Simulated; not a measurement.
# Mn2C2O6, a composed functional: a self-consistent calculation at fixed positions

Program: an electronic-structure code (development build), plane waves with its own PAW datasets. The cell is a known structure type with other elements put in, at an estimated volume. It was generated, and needn't be a real material.

## Input

Lengths are in Å, energies in eV and positions fractional. Keys for the starting density, mixing and convergence are left out.

```yaml
crystal:
  lattice:
    - [2.35293024, 4.07539254, 0.0]
    - [-2.35293024, 4.07539254, 0.0]
    - [-2.35293024, 1.35846084, 5.02334011]
  atoms:
    - { symbol: Mn, position: [0.0, 0.0, 0.0] }
    - { symbol: Mn, position: [0.5, 0.0, 0.5] }
    - { symbol: C, position: [0.25, 0.5, 0.75] }
    - { symbol: C, position: [0.75, 0.5, 0.25] }
    - { symbol: O, position: [0.5297, 0.2203, 0.75] }
    - { symbol: O, position: [0.25, 0.7797, 0.75] }
    - { symbol: O, position: [0.9703, 0.5, 0.75] }
    - { symbol: O, position: [0.4703, 0.7797, 0.25] }
    - { symbol: O, position: [0.75, 0.2203, 0.25] }
    - { symbol: O, position: [0.0297, 0.5, 0.25] }
kpoints:
  mp_grid: { grid: [5, 5, 4], shift: [0.0, 0.0, 0.0] }
magnetization:
  spin_polarized: false
scf:
  occupations: { method: tetrahedron }
  lower_state_search: "off"
hamiltonian:
  pseudopotentials: { kind: paw }
  xc:
    exchange: { pbe: { weight: 1.0, kappa: 0.865, mu: 0.2123 } }
    correlation: pbe
basis:
  ecutwfc: 420
```

## Result

- Free energy: -11692.8684 eV per cell, -1169.2868 eV per atom (its zero depends on the PAW datasets)
- Valence electrons: 74
- k-points at the start of the run: 33
- Spin: not polarised

Electrons near each atom are the smooth valence density's integral over a sphere (radii in Å: Mn 1.40, C 1.06, O 0.95). The spheres may overlap, only waves up to 11 Å⁻¹ are summed, and the values aren't ionic charges.

| Atom | Electrons |
|---|---|
| Mn 1 | 14.47 |
| Mn 2 | 14.47 |
| C 3 | 5.62 |
| C 4 | 5.62 |
| O 5 | 5.90 |
| O 6 | 5.90 |
| O 7 | 5.90 |
| O 8 | 5.90 |
| O 9 | 5.90 |
| O 10 | 5.90 |

Long-wave Fourier components of the smooth valence density, as its integral over the cell times exp(-iG·r), in electrons:

| h k l | d, Å | Re | Im |
|---|---|---|---|
| 1 1 1 | 3.585 | 11.9 | 0.00 |
| 0 1 0 | 3.585 | 11.9 | 0.00 |
| 1 0 -1 | 3.585 | 11.9 | 0.00 |
| 0 1 2 | 2.767 | 28.6 | 0.00 |
| 1 0 1 | 2.767 | 28.6 | 0.00 |
| 1 1 -1 | 2.767 | 28.6 | 0.00 |
| 0 0 2 | 2.512 | -7.95 | 0.00 |
| 1 2 1 | 2.353 | 10.9 | 0.00 |
| 1 -1 -1 | 2.353 | 10.9 | 0.00 |
| 2 1 0 | 2.353 | 10.9 | 0.00 |
| 1 2 2 | 2.131 | -15.2 | 0.00 |
| 1 2 0 | 2.131 | 15.2 | 0.00 |
| 1 -1 0 | 2.131 | -15.2 | 0.00 |
| 1 -1 -2 | 2.131 | 15.2 | 0.00 |

This state isn't known to be the ground state.
